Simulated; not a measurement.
# K2Cl6Cu2, PBEsol: a self-consistent calculation at fixed positions

Program: an electronic-structure code (development build), plane waves with its own PAW datasets. The cell is a known structure type with other elements put in, at an estimated volume. It was generated, and needn't be a real material.

## Input

Lengths are in Å, energies in eV and positions fractional. Keys for the starting density, mixing and convergence are left out.

```yaml
crystal:
  lattice:
    - [-3.391359, 3.391359, 4.53874]
    - [3.391359, -3.391359, 4.53874]
    - [3.391359, 3.391359, -4.53874]
  atoms:
    - { symbol: K, position: [0.0, 0.0, 0.0] }
    - { symbol: K, position: [0.5, 0.5, 0.0] }
    - { symbol: Cl, position: [0.72768, 0.22768, 0.95536] }
    - { symbol: Cl, position: [0.22768, 0.27232, 0.5] }
    - { symbol: Cl, position: [0.27232, 0.77232, 0.04464] }
    - { symbol: Cl, position: [0.77232, 0.72768, 0.5] }
    - { symbol: Cu, position: [0.5, 0.0, 0.5] }
    - { symbol: Cu, position: [0.0, 0.5, 0.5] }
    - { symbol: Cl, position: [0.75, 0.25, 0.5] }
    - { symbol: Cl, position: [0.25, 0.75, 0.5] }
kpoints:
  mp_grid: { grid: [4, 4, 4], shift: [0.5, 0.5, 0.5] }
magnetization:
  spin_polarized: false
scf:
  occupations: { method: cold, width: 0.0855 }
  lower_state_search: "off"
hamiltonian:
  pseudopotentials: { kind: paw }
  xc: pbesol
basis:
  ecutwfc: 420
```

## Result

- Free energy: -22578.7342 eV per cell, -2257.8734 eV per atom (its zero depends on the PAW datasets)
- Energy extrapolated to zero smearing: -22578.7325 eV per cell
- Valence electrons: 98
- k-points at the start of the run: 11
- Spin: not polarised

Electrons near each atom are the smooth valence density's integral over a sphere (radii in Å: K 1.40, Cl 1.28, Cu 1.40). The spheres may overlap, only waves up to 11 Å⁻¹ are summed, and the values aren't ionic charges.

| Atom | Electrons |
|---|---|
| K 1 | 8.36 |
| K 2 | 8.36 |
| Cl 3 | 6.41 |
| Cl 4 | 6.41 |
| Cl 5 | 6.41 |
| Cl 6 | 6.41 |
| Cu 7 | 18.87 |
| Cu 8 | 18.87 |
| Cl 9 | 6.25 |
| Cl 10 | 6.25 |

Long-wave Fourier components of the smooth valence density, as the integral over the cell of the density times exp(-iG·r), in electrons:

| h k l | d, Å | Re | Im |
|---|---|---|---|
| 0 0 1 | 4.796 | -31.0 | 0.00 |
| 1 -1 0 | 4.796 | -31.0 | 0.00 |
| 1 1 -1 | 4.539 | 57.0 | 0.00 |
| 1 -1 1 | 3.391 | 33.7 | 0.00 |
| 1 -1 -1 | 3.391 | 33.7 | 0.00 |
| 0 2 -1 | 3.297 | -11.2 | 0.00 |
| 1 1 0 | 3.297 | -11.2 | 0.00 |
| 1 1 -2 | 3.297 | -11.2 | 0.00 |
| 2 0 -1 | 3.297 | -11.2 | 0.00 |
| 0 1 1 | 2.877 | 3.69 | 0.00 |
| 0 1 -2 | 2.877 | -3.69 | 0.00 |
| 1 0 1 | 2.877 | -3.69 | 0.00 |
| 1 0 -2 | 2.877 | 3.69 | 0.00 |
| 1 -2 0 | 2.877 | -3.69 | 0.00 |

This state isn't known to be the ground state.
